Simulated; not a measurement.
# C3BOH7, a composed functional: a self-consistent calculation at fixed positions

Program: an electronic-structure code (development build), plane waves with its own PAW datasets. The system is an isolated atom, molecule or cluster in a periodic box.

## Input

Lengths are in Å, energies in eV and positions fractional. Keys for the starting density, mixing and convergence are left out.

```yaml
crystal:
  lattice:
    - [11.426548, 0.0, 0.0]
    - [0.0, 11.956637, 0.0]
    - [0.0, 0.0, 11.935541]
  atoms:
    - { symbol: C, position: [0.557565256, 0.415901323, 0.532732121] }
    - { symbol: B, position: [0.519757523, 0.449945017, 0.413295791] }
    - { symbol: O, position: [0.444409711, 0.558500182, 0.415307978] }
    - { symbol: C, position: [0.508935289, 0.504284327, 0.607788309] }
    - { symbol: C, position: [0.44102534, 0.593790989, 0.535558782] }
    - { symbol: H, position: [0.650706868, 0.415460355, 0.540200476] }
    - { symbol: H, position: [0.519445432, 0.33380747, 0.548764831] }
    - { symbol: H, position: [0.578598048, 0.4426156, 0.334397485] }
    - { symbol: H, position: [0.445075042, 0.468870356, 0.665602515] }
    - { symbol: H, position: [0.574333783, 0.547220717, 0.647850235] }
    - { symbol: H, position: [0.349293132, 0.592481419, 0.562118699] }
    - { symbol: H, position: [0.482262419, 0.66619253, 0.538038856] }
kpoints:
  mp_grid: { grid: [1, 1, 1], shift: [0.0, 0.0, 0.0] }
magnetization:
  spin_polarized: false
scf:
  occupations: { method: gaussian, width: 0.0372 }
  lower_state_search: "off"
hamiltonian:
  pseudopotentials: { kind: paw }
  xc: { exchange: r2scan, correlation: pbe }
basis:
  ecutwfc: 500
```

## Result

- Free energy: -1592.5560 eV per cell, -132.7130 eV per atom (its zero depends on the PAW datasets)
- Energy extrapolated to zero smearing: -1592.5560 eV per cell
- Valence electrons: 28
- k-points at the start of the run: 1
- Spin: not polarised

Electrons near each atom are the smooth valence density's integral over a sphere (radii in Å: C 1.06, B 1.15, O 0.95, H 0.66). The spheres may overlap, only waves up to 11 Å⁻¹ are summed, and the values aren't ionic charges.

| Atom | Electrons |
|---|---|
| C 1 | 4.76 |
| B 2 | 3.51 |
| O 3 | 5.80 |
| C 4 | 4.76 |
| C 5 | 4.70 |
| H 6 | 0.90 |
| H 7 | 0.88 |
| H 8 | 0.83 |
| H 9 | 0.90 |
| H 10 | 0.98 |
| H 11 | 0.89 |
| H 12 | 1.04 |

Long-wave Fourier components of the smooth valence density, as its integral over the cell times exp(-iG·r), in electrons:

| h k l | d, Å | Re | Im |
|---|---|---|---|
| 0 1 0 | 11.957 | -24.1 | 1.41 |
| 0 0 1 | 11.935 | -23.3 | 1.35 |
| 1 0 0 | 11.427 | -25.1 | -0.94 |
| 0 1 1 | 8.447 | 20.0 | -2.33 |
| 0 1 -1 | 8.447 | 19.6 | -0.29 |
| 1 1 0 | 8.261 | 24.9 | -0.47 |
| 1 -1 0 | 8.261 | 18.3 | 2.06 |
| 1 0 1 | 8.254 | 20.3 | -0.21 |
| 1 0 -1 | 8.254 | 21.4 | 2.09 |
| 1 1 1 | 6.793 | -20.4 | 1.12 |
| 1 1 -1 | 6.793 | -21.0 | -0.37 |
| 1 -1 1 | 6.793 | -14.0 | -0.98 |
| 1 -1 -1 | 6.793 | -15.5 | -2.98 |
| 0 2 0 | 5.978 | 14.8 | -2.36 |

This state isn't known to be the ground state.
